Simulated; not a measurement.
# LiZnAs, a composed functional: a self-consistent calculation at fixed positions

Program: an electronic-structure code (development build), plane waves with its own PAW datasets. The cell is a known structure type with other elements put in, at an estimated volume. It was generated, and needn't be a real material.

## Input

Lengths are in Å, energies in eV and positions fractional. Keys for the starting density, mixing and convergence are left out.

```yaml
crystal:
  lattice:
    - [0.0, 3.015097, 3.015097]
    - [3.015097, 0.0, 3.015097]
    - [3.015097, 3.015097, 0.0]
  atoms:
    - { symbol: Li, position: [0.75, 0.75, 0.75] }
    - { symbol: Zn, position: [0.25, 0.25, 0.25] }
    - { symbol: As, position: [0.0, 0.0, 0.0] }
kpoints:
  mp_grid: { grid: [3, 3, 3], shift: [0, 0, 0] }
magnetization:
  spin_polarized: false
scf:
  occupations: { method: fermi_dirac }
hamiltonian:
  pseudopotentials: { kind: paw }
  xc:
    exchange: pbe
    correlation: pbe
    exx: { coeff: 0.417, omega: 0.21 }
basis:
  ecutwfc: 420
```

## Result

The hybrid ran on the mesh above. Its free energy and density were then corrected to a 5×5×5 mesh, by adding the change that a PBE run showed between the two meshes.

- Free energy: -8383.8318 eV per cell, -2794.6106 eV per atom (its zero depends on the PAW datasets)
- Valence electrons: 30
- k-points at the start of the run: 4
- Spin: not polarised

Electrons near each atom are the smooth valence density's integral over a sphere (radii in Å: Li 1.40, Zn 1.40, As 1.40). The spheres may overlap, only waves up to 11 Å⁻¹ are summed, and the values aren't ionic charges.

| Atom | Electrons |
|---|---|
| Li 1 | 2.80 |
| Zn 2 | 11.16 |
| As 3 | 14.25 |

Long-wave Fourier components of the smooth valence density, as its integral over the cell times exp(-iG·r), in electrons:

| h k l | d, Å | Re | Im |
|---|---|---|---|
| 0 0 1 | 3.482 | 11.1 | -7.08 |
| 0 1 0 | 3.482 | 11.1 | -7.08 |
| 1 0 0 | 3.482 | 11.1 | -7.08 |
| 1 1 1 | 3.482 | 11.1 | 7.08 |
| 0 1 1 | 3.015 | -0.16 | 0.00 |
| 1 0 1 | 3.015 | -0.16 | 0.00 |
| 1 1 0 | 3.015 | -0.16 | 0.00 |
| 0 1 -1 | 2.132 | 15.9 | 0.00 |
| 1 0 -1 | 2.132 | 15.9 | 0.00 |
| 1 1 2 | 2.132 | 15.9 | 0.00 |
| 1 2 1 | 2.132 | 15.9 | 0.00 |
| 1 -1 0 | 2.132 | 15.9 | 0.00 |
| 2 1 1 | 2.132 | 15.9 | 0.00 |
| 0 1 2 | 1.818 | 6.36 | 4.54 |

This state isn't known to be the ground state.
